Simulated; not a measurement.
# K2Yb2Si2S8, PBE: a self-consistent calculation at fixed positions

Program: an electronic-structure code (development build), plane waves with its own PAW datasets. The cell is disordered. It was generated, and needn't be a real material.

## Input

Lengths are in Å, energies in eV and positions fractional. Keys for the starting density, mixing and convergence are left out.

```yaml
crystal:
  lattice:
    - [6.632144, 0.954996, 0.238721]
    - [-1.346591, 6.95076, 0.292116]
    - [1.113928, -0.574104, 7.139356]
  atoms:
    - { symbol: K, position: [0.14992, 0.487722, 0.156281] }
    - { symbol: K, position: [0.392703, 0.036203, 0.398811] }
    - { symbol: Yb, position: [0.873841, 0.855244, 0.446154] }
    - { symbol: Yb, position: [0.71749, 0.79531, 0.005051] }
    - { symbol: Si, position: [0.478333, 0.189366, 0.992211] }
    - { symbol: Si, position: [0.248609, 0.542971, 0.564052] }
    - { symbol: S, position: [0.873325, 0.387115, 0.855521] }
    - { symbol: S, position: [0.410593, 0.798598, 0.750609] }
    - { symbol: S, position: [0.580354, 0.444397, 0.35113] }
    - { symbol: S, position: [0.848457, 0.276742, 0.5015] }
    - { symbol: S, position: [0.785412, 0.199323, 0.149161] }
    - { symbol: S, position: [0.655567, 0.542525, 0.668497] }
    - { symbol: S, position: [0.088993, 0.957283, 0.768298] }
    - { symbol: S, position: [0.251833, 0.274347, 0.76966] }
kpoints:
  mp_grid: { grid: [3, 3, 3], shift: [0.0, 0.0, 0.0] }
magnetization:
  spin_polarized: false
scf:
  occupations: { method: fermi_dirac }
  lower_state_search: "off"
hamiltonian:
  pseudopotentials: { kind: paw }
  xc: pbe
basis:
  ecutwfc: 420
```

## Result

- Free energy: -39153.5734 eV per cell, -2796.6838 eV per atom (its zero depends on the PAW datasets)
- Energy extrapolated to zero smearing: -39153.4032 eV per cell
- Valence electrons: 122
- k-points at the start of the run: 14
- Spin: not polarised

Electrons near each atom are the smooth valence density's integral over a sphere (radii in Å: K 1.40, Yb 1.40, Si 1.40, S 1.32). The spheres may overlap, only waves up to 11 Å⁻¹ are summed, and the values aren't ionic charges.

| Atom | Electrons |
|---|---|
| K 1 | 7.89 |
| K 2 | 7.90 |
| Yb 3 | 21.94 |
| Yb 4 | 21.94 |
| Si 5 | 2.86 |
| Si 6 | 2.92 |
| S 7 | 5.12 |
| S 8 | 5.23 |
| S 9 | 5.20 |
| S 10 | 5.15 |
| S 11 | 5.24 |
| S 12 | 5.27 |
| S 13 | 5.20 |
| S 14 | 5.23 |

Long-wave Fourier components of the smooth valence density, as its integral over the cell times exp(-iG·r), in electrons:

| h k l | d, Å | Re | Im |
|---|---|---|---|
| 0 0 1 | 7.123 | -3.76 | -1.84 |
| 0 1 0 | 7.066 | 10.3 | 21.2 |
| 1 0 0 | 6.596 | 6.71 | 31.1 |
| 1 0 1 | 5.321 | -1.53 | 3.40 |
| 0 1 -1 | 5.171 | -7.50 | 5.05 |
| 1 -1 0 | 4.910 | 26.9 | 5.47 |
| 0 1 1 | 4.875 | -7.92 | -0.04 |
| 1 1 0 | 4.738 | -20.0 | 11.7 |
| 1 0 -1 | 4.469 | -16.5 | 7.50 |
| 1 -1 1 | 4.408 | -0.68 | 18.5 |
| 1 1 1 | 4.109 | -1.14 | -4.78 |
| 1 1 -1 | 3.799 | -35.6 | -12.7 |
| 1 -1 -1 | 3.755 | -4.41 | 14.8 |
| 0 0 2 | 3.562 | 23.2 | 11.2 |

This state isn't known to be the ground state.
